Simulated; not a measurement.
# Cu2La2Se2O2, PBE: a self-consistent calculation at fixed positions

Program: an electronic-structure code (development build), plane waves with its own PAW datasets. The cell matches entry 1532344 of the Crystallography Open Database, at 0.986 times its volume per atom.

## Input

Lengths are in Å, energies in eV and positions fractional. Keys for the starting density, mixing and convergence are left out.

```yaml
crystal:
  lattice:
    - [4.048049, 0.0, 0.0]
    - [0.0, 4.048049, 0.0]
    - [0.0, 0.0, 8.756248]
  atoms:
    - { symbol: Cu, position: [0.25, 0.75, 0.5] }
    - { symbol: Cu, position: [0.75, 0.25, 0.5] }
    - { symbol: La, position: [0.25, 0.25, 0.1398] }
    - { symbol: La, position: [0.75, 0.75, 0.8602] }
    - { symbol: Se, position: [0.25, 0.25, 0.6698] }
    - { symbol: Se, position: [0.75, 0.75, 0.3302] }
    - { symbol: O, position: [0.25, 0.75, 0.0] }
    - { symbol: O, position: [0.75, 0.25, 0.0] }
kpoints:
  mp_grid: { grid: [5, 5, 2], shift: [0.5, 0.5, 0.5] }
magnetization:
  spin_polarized: false
scf:
  occupations: { method: fermi_dirac }
  lower_state_search: "off"
hamiltonian:
  pseudopotentials: { kind: paw }
  xc: pbe
basis:
  ecutwfc: 420
```

## Result

- Free energy: -37834.6520 eV per cell, -4729.3315 eV per atom (its zero depends on the PAW datasets)
- Energy extrapolated to zero smearing: -37834.6520 eV per cell
- Valence electrons: 104
- k-points at the start of the run: 6
- Spin: not polarised

Electrons near each atom are the smooth valence density's integral over a sphere (radii in Å: Cu 1.40, La 1.40, Se 1.40, O 0.95). The spheres may overlap, only waves up to 11 Å⁻¹ are summed, and the values aren't ionic charges.

| Atom | Electrons |
|---|---|
| Cu 1 | 18.49 |
| Cu 2 | 18.49 |
| La 3 | 8.37 |
| La 4 | 8.37 |
| Se 5 | 15.14 |
| Se 6 | 15.14 |
| O 7 | 5.72 |
| O 8 | 5.72 |

Long-wave Fourier components of the smooth valence density, as its integral over the cell times exp(-iG·r), in electrons:

| h k l | d, Å | Re | Im |
|---|---|---|---|
| 0 0 1 | 8.756 | -27.4 | 0.00 |
| 0 0 2 | 4.378 | 27.4 | 0.00 |
| 0 1 1 | 3.674 | 13.1 | 0.00 |
| 0 1 -1 | 3.674 | -13.1 | 0.00 |
| 1 0 1 | 3.674 | 13.1 | 0.00 |
| 1 0 -1 | 3.674 | -13.1 | 0.00 |
| 0 1 2 | 2.972 | -26.1 | 0.00 |
| 0 1 -2 | 2.972 | 26.1 | 0.00 |
| 1 0 2 | 2.972 | -26.1 | 0.00 |
| 1 0 -2 | 2.972 | 26.1 | 0.00 |
| 0 0 3 | 2.919 | -5.23 | 0.00 |
| 1 1 0 | 2.862 | 8.81 | 0.00 |
| 1 -1 0 | 2.862 | -8.81 | 0.00 |
| 1 1 1 | 2.721 | -13.8 | 0.00 |

This state isn't known to be the ground state.
